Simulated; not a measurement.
# Ba4O7SCd4, PBE: a self-consistent calculation at fixed positions

Program: an electronic-structure code (development build), plane waves with its own PAW datasets. The cell is a crystal's, with a point defect. It was generated, and needn't be a real material.

## Input

Lengths are in Å, energies in eV and positions fractional. Keys for the starting density, mixing and convergence are left out.

```yaml
crystal:
  lattice:
    - [3.56626, 0.016596, -0.078871]
    - [0.027968, 6.248483, -0.055878]
    - [-0.257515, -0.108259, 11.901604]
  atoms:
    - { symbol: Ba, position: [0.307405, 0.11301, 0.124762] }
    - { symbol: Ba, position: [0.693075, 0.421052, 0.61612] }
    - { symbol: Ba, position: [0.701553, 0.879753, 0.840246] }
    - { symbol: Ba, position: [0.226275, 0.66393, 0.353017] }
    - { symbol: O, position: [0.213899, 0.217477, 0.466745] }
    - { symbol: O, position: [0.789721, 0.249692, 0.986382] }
    - { symbol: O, position: [0.842697, 0.783043, 0.543334] }
    - { symbol: O, position: [0.267623, 0.711856, 0.038079] }
    - { symbol: S, position: [0.274599, 0.617271, 0.74542] }
    - { symbol: O, position: [0.841793, 0.84614, 0.24273] }
    - { symbol: O, position: [0.652681, 0.336288, 0.258516] }
    - { symbol: O, position: [0.244907, 0.179381, 0.758217] }
    - { symbol: Cd, position: [0.196932, 0.905813, 0.597825] }
    - { symbol: Cd, position: [0.763574, 0.611411, 0.128195] }
    - { symbol: Cd, position: [0.662704, 0.109052, 0.403988] }
    - { symbol: Cd, position: [0.212468, 0.403901, 0.87847] }
kpoints:
  mp_grid: { grid: [5, 3, 2], shift: [0.5, 0.5, 0.0] }
magnetization:
  spin_polarized: false
scf:
  occupations: { method: gaussian, width: 0.0136 }
  lower_state_search: "off"
hamiltonian:
  pseudopotentials: { kind: paw }
  xc: pbe
basis:
  ecutwfc: 420
```

## Result

- Free energy: -61688.2692 eV per cell, -3855.5168 eV per atom (its zero depends on the PAW datasets)
- Energy extrapolated to zero smearing: -61688.2692 eV per cell
- Valence electrons: 168
- k-points at the start of the run: 16
- Spin: not polarised

Electrons near each atom are the smooth valence density's integral over a sphere (radii in Å: Ba 1.40, O 0.95, S 1.32, Cd 1.40). The spheres may overlap, only waves up to 11 Å⁻¹ are summed, and the values aren't ionic charges.

| Atom | Electrons |
|---|---|
| Ba 1 | 7.50 |
| Ba 2 | 7.63 |
| Ba 3 | 7.59 |
| Ba 4 | 7.59 |
| O 5 | 5.68 |
| O 6 | 5.57 |
| O 7 | 6.03 |
| O 8 | 5.58 |
| S 9 | 6.12 |
| O 10 | 5.72 |
| O 11 | 5.59 |
| O 12 | 5.62 |
| Cd 13 | 20.00 |
| Cd 14 | 19.00 |
| Cd 15 | 19.07 |
| Cd 16 | 19.18 |

Long-wave Fourier components of the smooth valence density, as its integral over the cell times exp(-iG·r), in electrons:

| h k l | d, Å | Re | Im |
|---|---|---|---|
| 0 0 1 | 11.892 | -4.94 | -1.11 |
| 0 1 0 | 6.247 | 0.93 | 0.87 |
| 0 0 2 | 5.946 | 6.70 | -3.01 |
| 0 1 -1 | 5.572 | -35.9 | 1.25 |
| 0 1 1 | 5.491 | -28.7 | -1.42 |
| 0 1 -2 | 4.346 | -23.8 | -3.60 |
| 0 1 2 | 4.269 | 41.1 | -3.43 |
| 0 0 3 | 3.964 | -14.1 | 0.44 |
| 1 0 0 | 3.564 | 1.96 | -2.11 |
| 1 0 -1 | 3.455 | -33.6 | -7.22 |
| 0 1 -3 | 3.374 | 16.1 | 2.41 |
| 1 0 1 | 3.373 | 37.3 | 7.73 |
| 0 1 3 | 3.321 | 1.28 | -4.78 |
| 0 2 0 | 3.124 | -7.66 | -1.84 |

This state isn't known to be the ground state.
